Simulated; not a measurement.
# Sm6Sn2N2, PBE: a self-consistent calculation at fixed positions

Program: an electronic-structure code (development build), plane waves with its own PAW datasets. The cell is disordered. It was generated, and needn't be a real material.

## Input

Lengths are in Å, energies in eV and positions fractional. Keys for the starting density, mixing and convergence are left out.

```yaml
crystal:
  lattice:
    - [6.897244, -0.263923, -0.582253]
    - [0.406071, 5.750728, -0.910119]
    - [-0.617931, 0.325703, 6.587778]
  atoms:
    - { symbol: Sm, position: [0.473728, 0.993259, 0.040899] }
    - { symbol: Sm, position: [0.448003, 0.622101, 0.384211] }
    - { symbol: Sm, position: [0.964805, 0.567403, 0.224396] }
    - { symbol: Sm, position: [0.825237, 0.429617, 0.716686] }
    - { symbol: Sm, position: [0.313112, 0.479038, 0.812993] }
    - { symbol: Sm, position: [0.146617, 0.083319, 0.421892] }
    - { symbol: Sn, position: [0.047957, 0.877659, 0.92022] }
    - { symbol: Sn, position: [0.784172, 0.923245, 0.582791] }
    - { symbol: "N", position: [0.541905, 0.139174, 0.704291] }
    - { symbol: "N", position: [0.615891, 0.40551, 0.094051] }
kpoints:
  mp_grid: { grid: [3, 3, 3], shift: [0.5, 0.5, 0.5] }
magnetization:
  spin_polarized: false
scf:
  occupations: { method: fermi_dirac }
  lower_state_search: "off"
hamiltonian:
  pseudopotentials: { kind: paw }
  xc: pbe
basis:
  ecutwfc: 420
```

## Result

- Free energy: -62258.1515 eV per cell, -6225.8152 eV per atom (its zero depends on the PAW datasets)
- Energy extrapolated to zero smearing: -62256.0176 eV per cell
- Valence electrons: 134
- k-points at the start of the run: 14
- Spin: not polarised

Electrons near each atom are the smooth valence density's integral over a sphere (radii in Å: Sm 1.40, Sn 1.40, N 1.02). The spheres may overlap, only waves up to 11 Å⁻¹ are summed, and the values aren't ionic charges.

| Atom | Electrons |
|---|---|
| Sm 1 | 13.70 |
| Sm 2 | 13.80 |
| Sm 3 | 13.77 |
| Sm 4 | 13.79 |
| Sm 5 | 13.79 |
| Sm 6 | 13.77 |
| Sn 7 | 12.48 |
| Sn 8 | 12.49 |
| N 9 | 4.57 |
| N 10 | 4.53 |

Long-wave Fourier components of the smooth valence density, as its integral over the cell times exp(-iG·r), in electrons:

| h k l | d, Å | Re | Im |
|---|---|---|---|
| 1 0 0 | 6.814 | 2.56 | -2.40 |
| 0 0 1 | 6.481 | -1.73 | 7.36 |
| 0 1 0 | 5.797 | -3.77 | 8.87 |
| 1 0 -1 | 5.168 | 3.79 | -7.71 |
| 0 1 -1 | 4.571 | -10.2 | 1.60 |
| 1 1 0 | 4.471 | 1.16 | 1.45 |
| 1 -1 0 | 4.361 | 1.33 | -7.47 |
| 1 0 1 | 4.333 | -12.6 | -5.89 |
| 0 1 1 | 4.108 | 8.58 | 2.32 |
| 1 1 -1 | 4.075 | 11.3 | 4.32 |
| 1 -1 -1 | 3.672 | -15.2 | -18.7 |
| 1 -1 1 | 3.567 | -22.3 | -15.4 |
| 2 0 0 | 3.407 | 13.4 | 11.5 |
| 1 1 1 | 3.382 | -19.2 | 16.5 |

This state isn't known to be the ground state.
